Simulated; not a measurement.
# CsHgBr3, r2SCAN with spin-orbit coupling: a self-consistent calculation at fixed positions

Program: an electronic-structure code (development build), plane waves with its own PAW datasets. The cell is a known structure type with other elements put in, at an estimated volume. It was generated, and needn't be a real material.

## Input

Lengths are in Å, energies in eV and positions fractional. Keys for the starting density, mixing and convergence are left out.

```yaml
crystal:
  lattice:
    - [5.306634, 0.0, 0.0]
    - [0.0, 5.306634, 0.0]
    - [0.0, 0.0, 5.306634]
  atoms:
    - { symbol: Cs, position: [0.0, 0.0, 0.0] }
    - { symbol: Hg, position: [0.5, 0.5, 0.5] }
    - { symbol: Br, position: [0.0, 0.5, 0.5] }
    - { symbol: Br, position: [0.5, 0.0, 0.5] }
    - { symbol: Br, position: [0.5, 0.5, 0.0] }
kpoints:
  mp_grid: { grid: [4, 4, 4], shift: [0.5, 0.5, 0.5] }
magnetization:
  noncollinear: true
  spin_orbit: true
scf:
  occupations: { method: cold, width: 0.0846 }
hamiltonian:
  pseudopotentials: { kind: paw_fr }
  xc: r2scan
basis:
  ecutwfc: 500
```

## Result

- Free energy: -27849.6457 eV per cell, -5569.9291 eV per atom (its zero depends on the PAW datasets)
- Energy extrapolated to zero smearing: -27849.6457 eV per cell
- Valence electrons: 50
- k-points at the start of the run: 4
- Spin: spinor wavefunctions, with every site's spin moment under 0.01 μB

Electrons near each atom are the smooth valence density's integral over a sphere (radii in Å: Cs 1.40, Hg 1.40, Br 1.40). The spheres may overlap, only waves up to 11 Å⁻¹ are summed, and the values aren't ionic charges.

| Atom | Electrons |
|---|---|
| Cs 1 | 6.69 |
| Hg 2 | 18.61 |
| Br 3 | 6.19 |
| Br 4 | 6.19 |
| Br 5 | 6.19 |

Long-wave Fourier components of the smooth valence density, as its integral over the cell times exp(-iG·r), in electrons:

| h k l | d, Å | Re | Im |
|---|---|---|---|
| 0 0 1 | 5.307 | -16.1 | 0.00 |
| 0 1 0 | 5.307 | -16.1 | 0.00 |
| 1 0 0 | 5.307 | -16.1 | 0.00 |
| 0 1 1 | 3.752 | 14.7 | 0.00 |
| 0 1 -1 | 3.752 | 14.7 | 0.00 |
| 1 0 1 | 3.752 | 14.7 | 0.00 |
| 1 0 -1 | 3.752 | 14.7 | 0.00 |
| 1 1 0 | 3.752 | 14.7 | 0.00 |
| 1 -1 0 | 3.752 | 14.7 | 0.00 |
| 1 1 1 | 3.064 | -0.59 | 0.00 |
| 1 1 -1 | 3.064 | -0.59 | 0.00 |
| 1 -1 1 | 3.064 | -0.59 | 0.00 |
| 1 -1 -1 | 3.064 | -0.59 | 0.00 |
| 0 0 2 | 2.653 | 20.0 | 0.00 |

This state isn't known to be the ground state.
